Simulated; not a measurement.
# Sn4Au4Mg4, LDA: a self-consistent calculation at fixed positions

Program: an electronic-structure code (development build), plane waves with its own PAW datasets. The cell is strained, with displaced atoms. It was generated, and needn't be a real material.

## Input

Lengths are in Å, energies in eV and positions fractional. Keys for the starting density, mixing and convergence are left out.

```yaml
crystal:
  lattice:
    - [-3.218138, 6.799605, 3.270594]
    - [3.503497, -3.266725, 6.560391]
    - [3.248927, 3.334589, 0.161217]
  atoms:
    - { symbol: Sn, position: [0.017791, 0.001672, 0.008471] }
    - { symbol: Sn, position: [0.029731, 0.536436, 0.507077] }
    - { symbol: Sn, position: [0.502345, 0.77224, 0.777319] }
    - { symbol: Sn, position: [0.521929, 0.222911, 0.354335] }
    - { symbol: Au, position: [0.095002, 0.185339, 0.406737] }
    - { symbol: Au, position: [0.085717, 0.681349, 0.97659] }
    - { symbol: Au, position: [0.622118, 0.92687, 0.236594] }
    - { symbol: Au, position: [0.646211, 0.409244, 0.658751] }
    - { symbol: Mg, position: [0.230862, 0.380193, 0.805881] }
    - { symbol: Mg, position: [0.269633, 0.819851, 0.386961] }
    - { symbol: Mg, position: [0.750305, 0.129122, 0.556796] }
    - { symbol: Mg, position: [0.73127, 0.68537, 0.090416] }
kpoints:
  mp_grid: { grid: [3, 3, 4], shift: [0.0, 0.5, 0.5] }
magnetization:
  spin_polarized: false
scf:
  occupations: { method: fermi_dirac }
  lower_state_search: "off"
hamiltonian:
  pseudopotentials: { kind: paw }
  xc: lda
basis:
  ecutwfc: 420
```

## Result

- Free energy: -82586.0427 eV per cell, -6882.1702 eV per atom (its zero depends on the PAW datasets)
- Energy extrapolated to zero smearing: -82585.9719 eV per cell
- Valence electrons: 172
- k-points at the start of the run: 18
- Spin: not polarised

Electrons near each atom are the smooth valence density's integral over a sphere (radii in Å: Sn 1.40, Au 1.40, Mg 1.40). The spheres may overlap, only waves up to 11 Å⁻¹ are summed, and the values aren't ionic charges.

| Atom | Electrons |
|---|---|
| Sn 1 | 12.31 |
| Sn 2 | 12.42 |
| Sn 3 | 12.35 |
| Sn 4 | 12.42 |
| Au 5 | 17.91 |
| Au 6 | 18.05 |
| Au 7 | 18.16 |
| Au 8 | 17.93 |
| Mg 9 | 8.83 |
| Mg 10 | 9.01 |
| Mg 11 | 9.20 |
| Mg 12 | 9.11 |

Long-wave Fourier components of the smooth valence density, as its integral over the cell times exp(-iG·r), in electrons:

| h k l | d, Å | Re | Im |
|---|---|---|---|
| 0 1 0 | 7.942 | 4.71 | 4.76 |
| 1 0 0 | 7.567 | 5.05 | 5.52 |
| 1 -1 0 | 6.148 | -10.3 | 5.40 |
| 1 1 0 | 4.989 | -3.23 | 5.36 |
| 1 0 1 | 4.521 | 13.2 | -5.81 |
| 0 0 1 | 4.365 | -13.3 | -5.71 |
| 0 1 1 | 4.015 | 5.26 | 6.29 |
| 0 2 0 | 3.971 | -15.1 | -1.74 |
| 1 -1 1 | 3.946 | 20.6 | -0.84 |
| 1 1 1 | 3.912 | 0.31 | 32.0 |
| 1 -2 0 | 3.859 | 15.3 | 51.7 |
| 2 0 0 | 3.784 | 15.7 | -62.7 |
| 2 -1 0 | 3.727 | 10.8 | -0.28 |
| 0 1 -1 | 3.661 | 1.29 | 66.7 |

This state isn't known to be the ground state.
